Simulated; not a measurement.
# Hf2Au, r2SCAN: a self-consistent calculation at fixed positions

Program: an electronic-structure code (development build), plane waves with its own PAW datasets. The cell is strained, with displaced atoms. It was generated, and needn't be a real material.

## Input

Lengths are in Å, energies in eV and positions fractional. Keys for the starting density, mixing and convergence are left out.

```yaml
crystal:
  lattice:
    - [0.009023, 3.328294, -0.034083]
    - [3.247216, 0.009023, 0.014709]
    - [1.601702, 1.729873, -5.975235]
  atoms:
    - { symbol: Hf, position: [0.299336, 0.289351, 0.320305] }
    - { symbol: Hf, position: [0.624392, 0.672002, 0.623576] }
    - { symbol: Au, position: [0.993977, 0.042656, 0.002733] }
kpoints:
  mp_grid: { grid: [6, 6, 3], shift: [0.5, 0.0, 0.5] }
magnetization:
  spin_polarized: false
scf:
  occupations: { method: fermi_dirac }
  lower_state_search: "off"
hamiltonian:
  pseudopotentials: { kind: paw }
  xc: r2scan
basis:
  ecutwfc: 500
```

## Result

- Free energy: -44630.4092 eV per cell, -14876.8031 eV per atom (its zero depends on the PAW datasets)
- Energy extrapolated to zero smearing: -44630.3848 eV per cell
- Valence electrons: 71
- k-points at the start of the run: 54
- Spin: not polarised

Electrons near each atom are the smooth valence density's integral over a sphere (radii in Å: Hf 1.40, Au 1.40). The spheres may overlap, only waves up to 11 Å⁻¹ are summed, and the values aren't ionic charges.

| Atom | Electrons |
|---|---|
| Hf 1 | 24.01 |
| Hf 2 | 23.94 |
| Au 3 | 17.88 |

Long-wave Fourier components of the smooth valence density, as the integral over the cell of the density times exp(-iG·r), in electrons:

| h k l | d, Å | Re | Im |
|---|---|---|---|
| 0 0 1 | 5.964 | -9.75 | -5.01 |
| 1 0 1 | 3.223 | -0.51 | -5.48 |
| 1 0 0 | 3.188 | -5.90 | -4.04 |
| 0 1 0 | 3.140 | -0.95 | -4.85 |
| 0 1 1 | 3.126 | -7.08 | -9.20 |
| 0 0 2 | 2.982 | 1.20 | -4.29 |
| 1 0 2 | 2.578 | 35.2 | 16.9 |
| 1 0 -1 | 2.526 | 40.2 | 2.46 |
| 0 1 -1 | 2.526 | 39.0 | -4.06 |
| 0 1 2 | 2.504 | 36.2 | 10.9 |
| 1 1 1 | 2.331 | 32.9 | 12.4 |
| 1 -1 0 | 2.317 | 36.0 | 5.93 |
| 1 1 2 | 2.177 | -3.30 | -11.7 |
| 1 -1 1 | 2.175 | -10.5 | -3.22 |

This state isn't known to be the ground state.
